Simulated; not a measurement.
# O6Pb2TeMg, a composed functional: a self-consistent calculation at fixed positions

Program: an electronic-structure code (development build), plane waves with its own PAW datasets. The cell is a slab in vacuum. It was generated, and needn't be a real material.

## Input

Lengths are in Å, energies in eV and positions fractional. Keys for the starting density, mixing and convergence are left out.

```yaml
crystal:
  lattice:
    - [5.702106, 0.0, 0.0]
    - [-0.186105, 5.569127, 0.0]
    - [0.0, 0.0, 15.424531]
  atoms:
    - { symbol: O, position: [0.866957, 0.62452, 0.19706] }
    - { symbol: O, position: [0.31816, 0.609927, 0.194673] }
    - { symbol: O, position: [0.36688, 0.100197, 0.200018] }
    - { symbol: O, position: [0.87101, 0.104339, 0.203423] }
    - { symbol: O, position: [0.112721, 0.887026, 0.082453] }
    - { symbol: O, position: [0.602121, 0.379745, 0.06416] }
    - { symbol: Pb, position: [0.121157, 0.376022, 0.066515] }
    - { symbol: Pb, position: [0.618377, 0.871092, 0.068573] }
    - { symbol: Te, position: [0.105951, 0.858641, 0.198898] }
    - { symbol: Mg, position: [0.612727, 0.358137, 0.195662] }
kpoints:
  mp_grid: { grid: [3, 3, 1], shift: [0.5, 0.0, 0.0] }
magnetization:
  spin_polarized: false
scf:
  occupations: { method: fermi_dirac }
  lower_state_search: "off"
hamiltonian:
  pseudopotentials: { kind: paw }
  xc: { exchange: pbe, correlation: lyp }
basis:
  ecutwfc: 420
```

## Result

- Free energy: -36087.4773 eV per cell, -3608.7477 eV per atom (its zero depends on the PAW datasets)
- Energy extrapolated to zero smearing: -36087.4732 eV per cell
- Valence electrons: 90
- k-points at the start of the run: 5
- Spin: not polarised

Electrons near each atom are the smooth valence density's integral over a sphere (radii in Å: O 0.95, Pb 1.40, Te 1.40, Mg 1.40). The spheres may overlap, only waves up to 11 Å⁻¹ are summed, and the values aren't ionic charges.

| Atom | Electrons |
|---|---|
| O 1 | 5.75 |
| O 2 | 5.71 |
| O 3 | 5.66 |
| O 4 | 5.66 |
| O 5 | 5.78 |
| O 6 | 5.50 |
| Pb 7 | 11.71 |
| Pb 8 | 11.70 |
| Te 9 | 15.38 |
| Mg 10 | 9.48 |

Long-wave Fourier components of the smooth valence density, as its integral over the cell times exp(-iG·r), in electrons:

| h k l | d, Å | Re | Im |
|---|---|---|---|
| 0 0 1 | 15.425 | 51.0 | -63.1 |
| 0 0 2 | 7.712 | -13.9 | -56.2 |
| 1 0 0 | 5.699 | 4.75 | -3.80 |
| 0 1 0 | 5.569 | 3.29 | 4.04 |
| 1 0 1 | 5.346 | -2.83 | -6.36 |
| 1 0 -1 | 5.346 | 4.39 | 3.80 |
| 0 1 1 | 5.238 | 4.43 | -2.69 |
| 0 1 -1 | 5.238 | -3.97 | 4.90 |
| 0 0 3 | 5.141 | -27.3 | -7.22 |
| 1 0 2 | 4.583 | -7.49 | 0.06 |
| 1 0 -2 | 4.583 | -2.34 | 5.26 |
| 0 1 2 | 4.515 | -0.90 | -5.34 |
| 0 1 -2 | 4.515 | -6.93 | -1.81 |
| 1 -1 0 | 4.051 | 0.09 | -10.7 |

This state isn't known to be the ground state.
